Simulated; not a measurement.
# Zn2, PBE: a self-consistent calculation at fixed positions

Program: an electronic-structure code (development build), plane waves with its own PAW datasets. The cell is a known structure type with other elements put in, at an estimated volume. It was generated, and needn't be a real material.

## Input

Lengths are in Å, energies in eV and positions fractional. Keys for the starting density, mixing and convergence are left out.

```yaml
crystal:
  lattice:
    - [0.0, 2.593049, 2.593049]
    - [2.593049, 0.0, 2.593049]
    - [2.593049, 2.593049, 0.0]
  atoms:
    - { symbol: Zn, position: [0.0, 0.0, 0.0] }
    - { symbol: Zn, position: [0.25, 0.25, 0.25] }
kpoints:
  mp_grid: { grid: [6, 6, 6], shift: [0.0, 0.0, 0.0] }
magnetization:
  spin_polarized: false
scf:
  occupations: { method: fermi_dirac }
  lower_state_search: "off"
hamiltonian:
  pseudopotentials: { kind: paw }
  xc: pbe
basis:
  ecutwfc: 420
```

## Result

- Free energy: -6636.3429 eV per cell, -3318.1715 eV per atom (its zero depends on the PAW datasets)
- Energy extrapolated to zero smearing: -6636.3182 eV per cell
- Valence electrons: 24
- k-points at the start of the run: 16
- Spin: not polarised

Electrons near each atom are the smooth valence density's integral over a sphere (radii in Å: Zn 1.40). The spheres may overlap, only waves up to 11 Å⁻¹ are summed, and the values aren't ionic charges.

| Atom | Electrons |
|---|---|
| Zn 1 | 11.62 |
| Zn 2 | 11.62 |

Long-wave Fourier components of the smooth valence density, as its integral over the cell times exp(-iG·r), in electrons:

| h k l | d, Å | Re | Im |
|---|---|---|---|
| 0 0 1 | 2.994 | 8.39 | -8.39 |
| 0 1 0 | 2.994 | 8.39 | -8.39 |
| 1 0 0 | 2.994 | 8.39 | -8.39 |
| 1 1 1 | 2.994 | 8.39 | 8.39 |
| 1 2 1 | 1.834 | 11.8 | 0.00 |
| 2 1 1 | 1.834 | 11.8 | 0.00 |
| 0 1 -1 | 1.834 | 11.8 | 0.00 |
| 1 0 -1 | 1.834 | 11.8 | 0.00 |
| 1 1 2 | 1.834 | 11.8 | 0.00 |
| 1 -1 0 | 1.834 | 11.8 | 0.00 |
| 0 1 2 | 1.564 | 5.02 | 5.02 |
| 0 2 1 | 1.564 | 5.02 | 5.02 |
| 1 0 2 | 1.564 | 5.02 | 5.02 |
| 1 1 -1 | 1.564 | 5.02 | -5.02 |

This state isn't known to be the ground state.
